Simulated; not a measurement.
# B11Os4, r2SCAN: a self-consistent calculation at fixed positions

Program: an electronic-structure code (development build), plane waves with its own PAW datasets. The system is an isolated atom, molecule or cluster in a periodic box.

## Input

Lengths are in Å, energies in eV and positions fractional. Keys for the starting density, mixing and convergence are left out.

```yaml
crystal:
  lattice:
    - [16.937938, 0.0, 0.0]
    - [0.0, 16.800588, 0.0]
    - [0.0, 0.0, 16.131008]
  atoms:
    - { symbol: B, position: [0.409922339, 0.639708948, 0.441387094] }
    - { symbol: B, position: [0.345409909, 0.551805372, 0.450861829] }
    - { symbol: B, position: [0.392536519, 0.490651317, 0.362688516] }
    - { symbol: B, position: [0.514718007, 0.651766263, 0.588109353] }
    - { symbol: Os, position: [0.474777839, 0.442348259, 0.637311484], spin: 2 }
    - { symbol: Os, position: [0.400919862, 0.586379615, 0.561392849], spin: 2 }
    - { symbol: Os, position: [0.595536965, 0.518238459, 0.430455841], spin: 2 }
    - { symbol: B, position: [0.654590091, 0.544646867, 0.546801822] }
    - { symbol: B, position: [0.50197979, 0.60597629, 0.481531535] }
    - { symbol: B, position: [0.486035866, 0.500742247, 0.508492095] }
    - { symbol: B, position: [0.578169195, 0.463964105, 0.551395503] }
    - { symbol: Os, position: [0.376751084, 0.430850597, 0.486612311], spin: 2 }
    - { symbol: B, position: [0.627562815, 0.395502465, 0.469542603] }
    - { symbol: B, position: [0.481008766, 0.452843878, 0.400903072] }
    - { symbol: B, position: [0.465334359, 0.348233737, 0.437475298] }
kpoints:
  mp_grid: { grid: [1, 1, 1], shift: [0.0, 0.0, 0.0] }
magnetization:
  spin_polarized: true
scf:
  occupations: { method: methfessel_paxton, width: 0.1377 }
hamiltonian:
  pseudopotentials: { kind: paw }
  xc: r2scan
basis:
  ecutwfc: 500
```

## Result

- Free energy: -47276.7272 eV per cell, -3151.7818 eV per atom (its zero depends on the PAW datasets)
- Energy extrapolated to zero smearing: -47276.7296 eV per cell
- Valence electrons: 97
- k-points at the start of the run: 1
- Spin: collinear
- Total spin moment of the cell: about 3.0 μB

Electrons near each atom are the smooth valence density's integral over a sphere (radii in Å: B 1.15, Os 1.40). The spheres may overlap, only waves up to 11 Å⁻¹ are summed, and the values aren't ionic charges. The spin moments are the program's own, from other spheres that don't overlap.

| Atom | Electrons | Spin moment, μB |
|---|---|---|
| B 1 | 2.67 | -0.10 |
| B 2 | 2.88 | -0.03 |
| B 3 | 2.57 | -0.13 |
| B 4 | 2.26 | 0.18 |
| Os 5 | 14.42 | 1.25 |
| Os 6 | 15.00 | 0.13 |
| Os 7 | 14.92 | 0.35 |
| B 8 | 2.35 | 0.03 |
| B 9 | 3.01 | 0.05 |
| B 10 | 3.24 | 0.00 |
| B 11 | 2.93 | 0.00 |
| Os 12 | 14.89 | 0.15 |
| B 13 | 2.26 | -0.05 |
| B 14 | 2.97 | 0.03 |
| B 15 | 2.34 | 0.12 |

Long-wave Fourier components of the smooth valence density, as its integral over the cell times exp(-iG·r), in electrons:

| h k l | d, Å | Re | Im |
|---|---|---|---|
| 1 0 0 | 16.938 | -79.5 | -14.4 |
| 0 1 0 | 16.801 | -84.6 | 0.13 |
| 0 0 1 | 16.131 | -83.6 | 5.31 |
| 1 1 0 | 11.928 | 69.3 | 11.7 |
| 1 -1 0 | 11.928 | 69.0 | 11.4 |
| 1 0 1 | 11.681 | 71.6 | 6.46 |
| 1 0 -1 | 11.681 | 63.8 | 19.0 |
| 0 1 1 | 11.636 | 72.2 | -5.40 |
| 0 1 -1 | 11.636 | 73.3 | 3.18 |
| 1 1 1 | 9.591 | -62.6 | -2.80 |
| 1 1 -1 | 9.591 | -55.3 | -15.5 |
| 1 -1 1 | 9.591 | -62.2 | -6.85 |
| 1 -1 -1 | 9.591 | -54.8 | -15.2 |
| 2 0 0 | 8.469 | 38.8 | 21.4 |

This state isn't known to be the ground state.
